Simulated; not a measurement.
# Au2CaSb2, PBE: a self-consistent calculation at fixed positions

Program: an electronic-structure code (development build), plane waves with its own PAW datasets. The cell is a known structure type with other elements put in, at an estimated volume. It was generated, and needn't be a real material.

## Input

Lengths are in Å, energies in eV and positions fractional. Keys for the starting density, mixing and convergence are left out.

```yaml
crystal:
  lattice:
    - [4.489433, 0.0, 0.0]
    - [-2.244717, 3.887964, 0.0]
    - [0.0, 0.0, 7.545402]
  atoms:
    - { symbol: Au, position: [0.3333, 0.6667, 0.6307] }
    - { symbol: Au, position: [0.6667, 0.3333, 0.3693] }
    - { symbol: Ca, position: [0.0, 0.0, 0.0] }
    - { symbol: Sb, position: [0.3333, 0.6667, 0.2571] }
    - { symbol: Sb, position: [0.6667, 0.3333, 0.7429] }
kpoints:
  mp_grid: { grid: [5, 5, 3], shift: [0.0, 0.0, 0.5] }
magnetization:
  spin_polarized: false
scf:
  occupations: { method: fermi_dirac }
  lower_state_search: "off"
hamiltonian:
  pseudopotentials: { kind: paw }
  xc: pbe
basis:
  ecutwfc: 420
```

## Result

- Free energy: -41086.2445 eV per cell, -8217.2489 eV per atom (its zero depends on the PAW datasets)
- Energy extrapolated to zero smearing: -41086.2029 eV per cell
- Valence electrons: 78
- k-points at the start of the run: 24
- Spin: not polarised

Electrons near each atom are the smooth valence density's integral over a sphere (radii in Å: Au 1.40, Ca 1.40, Sb 1.40). The spheres may overlap, only waves up to 11 Å⁻¹ are summed, and the values aren't ionic charges.

| Atom | Electrons |
|---|---|
| Au 1 | 17.86 |
| Au 2 | 17.86 |
| Ca 3 | 8.40 |
| Sb 4 | 13.19 |
| Sb 5 | 13.19 |

Long-wave Fourier components of the smooth valence density, as its integral over the cell times exp(-iG·r), in electrons:

| h k l | d, Å | Re | Im |
|---|---|---|---|
| 0 0 1 | 7.545 | -16.2 | 0.00 |
| 0 1 0 | 3.888 | -18.0 | 0.00 |
| 1 0 0 | 3.888 | -18.0 | 0.00 |
| 1 -1 0 | 3.888 | -18.0 | 0.00 |
| 0 0 2 | 3.773 | -16.2 | 0.00 |
| 0 1 1 | 3.456 | 15.9 | 0.00 |
| 0 1 -1 | 3.456 | 15.0 | 0.00 |
| 1 0 1 | 3.456 | 15.0 | 0.00 |
| 1 0 -1 | 3.456 | 15.9 | 0.00 |
| 1 -1 1 | 3.456 | 15.9 | 0.00 |
| 1 -1 -1 | 3.456 | 15.0 | 0.00 |
| 0 1 2 | 2.708 | 31.0 | 0.00 |
| 0 1 -2 | 2.708 | -3.13 | 0.00 |
| 1 0 2 | 2.708 | -3.13 | 0.00 |

This state isn't known to be the ground state.
